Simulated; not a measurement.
# TlKSe2, a composed functional: a self-consistent calculation at fixed positions

Program: an electronic-structure code (development build), plane waves with its own PAW datasets. The cell is a known structure type with other elements put in, then strained and with its atoms displaced. It was generated, and needn't be a real material.

## Input

Lengths are in Å, energies in eV and positions fractional. Keys for the starting density, mixing and convergence are left out.

```yaml
crystal:
  lattice:
    - [2.103068, 3.664269, -0.070258]
    - [-1.953083, 3.577675, -0.118975]
    - [0.03689, -2.60883, 7.531127]
  atoms:
    - { symbol: Tl, position: [0.999829, 0.006931, 0.996744] }
    - { symbol: K, position: [0.487854, 0.500329, 0.504069] }
    - { symbol: Se, position: [0.766588, 0.723223, 0.206872] }
    - { symbol: Se, position: [0.238001, 0.28044, 0.788753] }
kpoints:
  mp_grid: { grid: [3, 3, 1], shift: [0, 0, 0] }
magnetization:
  spin_polarized: false
scf:
  occupations: { method: fermi_dirac, width: 0.118 }
hamiltonian:
  pseudopotentials: { kind: paw }
  xc: { exchange: pbesol, correlation: pbesol, exx: { coeff: 0.351 } }
basis:
  ecutwfc: 420
```

## Result

The hybrid ran on the mesh above. Its free energy and density were then corrected to a 5×5×3 mesh, by adding the change that a PBEsol run showed between the two meshes.

- Free energy: -23771.4974 eV per cell, -5942.8744 eV per atom (its zero depends on the PAW datasets)
- Valence electrons: 54
- k-points at the start of the run: 5
- Spin: not polarised

Electrons near each atom are the smooth valence density's integral over a sphere (radii in Å: Tl 1.40, K 1.40, Se 1.40). The spheres may overlap, only waves up to 11 Å⁻¹ are summed, and the values aren't ionic charges.

| Atom | Electrons |
|---|---|
| Tl 1 | 11.14 |
| K 2 | 7.88 |
| Se 3 | 15.01 |
| Se 4 | 15.03 |

Long-wave Fourier components of the smooth valence density, as its integral over the cell times exp(-iG·r), in electrons:

| h k l | d, Å | Re | Im |
|---|---|---|---|
| 0 0 1 | 7.459 | 11.2 | 0.54 |
| 0 0 2 | 3.729 | -7.26 | -0.56 |
| 1 1 -1 | 3.599 | -1.72 | -0.93 |
| 1 0 0 | 3.554 | 4.46 | -0.47 |
| 1 0 -1 | 3.432 | -8.85 | 1.05 |
| 0 1 0 | 3.407 | -2.11 | -0.28 |
| 1 1 0 | 3.388 | -10.1 | 0.69 |
| 0 1 -1 | 3.361 | -10.2 | 0.23 |
| 1 1 -2 | 3.112 | 32.6 | -1.03 |
| 1 0 1 | 3.023 | 33.5 | 0.40 |
| 0 1 1 | 2.890 | 30.9 | -0.24 |
| 1 0 -2 | 2.811 | -10.2 | -0.36 |
| 0 1 -2 | 2.808 | -5.13 | -0.51 |
| 1 1 1 | 2.742 | -5.37 | -0.28 |

This state isn't known to be the ground state.
